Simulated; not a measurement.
# Co4Br6, r2SCAN: a self-consistent calculation at fixed positions

Program: an electronic-structure code (development build), plane waves with its own PAW datasets. The system is an isolated atom, molecule or cluster in a periodic box.

## Input

Lengths are in Å, energies in eV and positions fractional. Keys for the starting density, mixing and convergence are left out.

```yaml
crystal:
  lattice:
    - [17.040499, 0.0, 0.0]
    - [0.0, 15.043124, 0.0]
    - [0.0, 0.0, 18.326471]
  atoms:
    - { symbol: Co, position: [0.538241603, 0.499627575, 0.505462008] }
    - { symbol: Br, position: [0.612656621, 0.588929949, 0.404711826] }
    - { symbol: Br, position: [0.659920191, 0.419172643, 0.530867515] }
    - { symbol: Br, position: [0.507610113, 0.385234442, 0.404886566] }
    - { symbol: Br, position: [0.460581417, 0.408449407, 0.592834498] }
    - { symbol: Br, position: [0.564588113, 0.614765558, 0.59186165] }
    - { symbol: Co, position: [0.340079809, 0.495362201, 0.558157508] }
    - { symbol: Br, position: [0.414235391, 0.584210207, 0.467193922] }
    - { symbol: Co, position: [0.490324509, 0.528437799, 0.683783663] }
    - { symbol: Co, position: [0.587553451, 0.472047446, 0.316216337] }
kpoints:
  mp_grid: { grid: [1, 1, 1], shift: [0.0, 0.0, 0.0] }
magnetization:
  spin_polarized: false
scf:
  occupations: { method: fermi_dirac, width: 0.0143 }
  lower_state_search: "off"
hamiltonian:
  pseudopotentials: { kind: paw }
  xc: r2scan
basis:
  ecutwfc: 500
```

## Result

- Free energy: -37273.6638 eV per cell, -3727.3664 eV per atom (its zero depends on the PAW datasets)
- Energy extrapolated to zero smearing: -37273.6401 eV per cell
- Valence electrons: 110
- k-points at the start of the run: 1
- Spin: not polarised

Electrons near each atom are the smooth valence density's integral over a sphere (radii in Å: Co 1.39, Br 1.40). The spheres may overlap, only waves up to 11 Å⁻¹ are summed, and the values aren't ionic charges.

| Atom | Electrons |
|---|---|
| Co 1 | 16.39 |
| Br 2 | 6.06 |
| Br 3 | 6.05 |
| Br 4 | 6.06 |
| Br 5 | 6.10 |
| Br 6 | 6.10 |
| Co 7 | 15.97 |
| Br 8 | 6.07 |
| Co 9 | 15.98 |
| Co 10 | 15.98 |

Long-wave Fourier components of the smooth valence density, as its integral over the cell times exp(-iG·r), in electrons:

| h k l | d, Å | Re | Im |
|---|---|---|---|
| 0 0 1 | 18.326 | -82.6 | 6.23 |
| 1 0 0 | 17.041 | -90.7 | 5.88 |
| 0 1 0 | 15.043 | -99.6 | -0.43 |
| 1 0 1 | 12.479 | 80.2 | -6.85 |
| 1 0 -1 | 12.479 | 52.7 | 4.56 |
| 0 1 1 | 11.628 | 69.5 | -5.75 |
| 0 1 -1 | 11.628 | 78.8 | 6.61 |
| 1 1 0 | 11.277 | 83.1 | -4.29 |
| 1 -1 0 | 11.277 | 80.8 | -3.95 |
| 1 1 1 | 9.605 | -68.7 | 4.11 |
| 1 1 -1 | 9.605 | -51.8 | -4.43 |
| 1 -1 1 | 9.605 | -77.0 | 6.69 |
| 1 -1 -1 | 9.605 | -40.0 | -7.32 |
| 0 0 2 | 9.163 | 28.4 | -11.5 |

This state isn't known to be the ground state.
